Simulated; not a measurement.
# Cr2F12Mg2, BLYP: a self-consistent calculation at fixed positions

Program: an electronic-structure code (development build), plane waves with its own PAW datasets. The cell is a slab in vacuum. It was generated, and needn't be a real material.

## Input

Lengths are in Å, energies in eV and positions fractional. Keys for the starting density, mixing and convergence are left out.

```yaml
crystal:
  lattice:
    - [4.981564, 0.0, 0.0]
    - [-2.527849, 4.344067, 0.0]
    - [0.0, 0.0, 24.40463749]
  atoms:
    - { symbol: Cr, position: [0.835748, 0.259097, 0.43455438] }
    - { symbol: Cr, position: [0.486222, 0.560165, 0.60032445] }
    - { symbol: F, position: [0.101372, 0.247611, 0.40058387] }
    - { symbol: F, position: [0.747517, 0.567649, 0.56966623] }
    - { symbol: F, position: [0.714683, 0.479289, 0.39570839] }
    - { symbol: F, position: [0.367513, 0.850997, 0.56210297] }
    - { symbol: F, position: [0.537359, 0.934633, 0.39808581] }
    - { symbol: F, position: [0.20098, 0.23861, 0.56530599] }
    - { symbol: F, position: [0.456215, 0.169272, 0.48074888] }
    - { symbol: F, position: [0.162151, 0.552952, 0.64591947] }
    - { symbol: F, position: [0.843638, 0.942621, 0.4809052] }
    - { symbol: F, position: [0.550469, 0.310178, 0.65170554] }
    - { symbol: F, position: [0.052523, 0.526752, 0.48185677] }
    - { symbol: F, position: [0.780818, 0.926776, 0.64904129] }
    - { symbol: Mg, position: [0.458621, 0.546733, 0.34829446] }
    - { symbol: Mg, position: [0.088569, 0.832382, 0.52504023] }
kpoints:
  mp_grid: { grid: [4, 4, 1], shift: [0.5, 0.5, 0.0] }
magnetization:
  spin_polarized: false
scf:
  occupations: { method: fermi_dirac, width: 0.1015 }
  lower_state_search: "off"
hamiltonian:
  pseudopotentials: { kind: paw }
  xc: blyp
efield:
  axis: 3
  dipole_correction: true
basis:
  ecutwfc: 420
```

## Result

- Free energy: -20352.9822 eV per cell, -1272.0614 eV per atom (its zero depends on the PAW datasets)
- Energy extrapolated to zero smearing: -20352.6869 eV per cell
- Valence electrons: 132
- k-points at the start of the run: 8
- Spin: not polarised

Electrons near each atom are the smooth valence density's integral over a sphere (radii in Å: Cr 1.40, F 0.96, Mg 1.40). The spheres may overlap, only waves up to 11 Å⁻¹ are summed, and the values aren't ionic charges.

| Atom | Electrons |
|---|---|
| Cr 1 | 16.34 |
| Cr 2 | 15.97 |
| F 3 | 6.88 |
| F 4 | 7.04 |
| F 5 | 6.79 |
| F 6 | 6.81 |
| F 7 | 6.75 |
| F 8 | 6.75 |
| F 9 | 6.70 |
| F 10 | 6.55 |
| F 11 | 6.74 |
| F 12 | 6.53 |
| F 13 | 6.85 |
| F 14 | 6.51 |
| Mg 15 | 9.13 |
| Mg 16 | 11.43 |

Long-wave Fourier components of the smooth valence density, as its integral over the cell times exp(-iG·r), in electrons:

| h k l | d, Å | Re | Im |
|---|---|---|---|
| 0 0 1 | 24.405 | -109 | 6.51 |
| 0 0 2 | 12.202 | 53.2 | -7.15 |
| 0 0 3 | 8.135 | 0.75 | 1.13 |
| 0 0 4 | 6.101 | -27.2 | 6.24 |
| 0 0 5 | 4.881 | 23.1 | -8.14 |
| 0 1 0 | 4.344 | -15.9 | -4.00 |
| 1 -1 0 | 4.338 | 5.07 | 6.36 |
| 1 0 0 | 4.306 | -9.21 | 5.79 |
| 0 1 1 | 4.277 | 0.88 | 1.92 |
| 0 1 -1 | 4.277 | 17.8 | 5.34 |
| 1 -1 1 | 4.271 | 3.21 | 3.02 |
| 1 -1 -1 | 4.271 | -5.67 | -7.68 |
| 1 0 1 | 4.240 | 8.16 | -6.38 |
| 1 0 -1 | 4.240 | -2.16 | -2.10 |

This state isn't known to be the ground state.
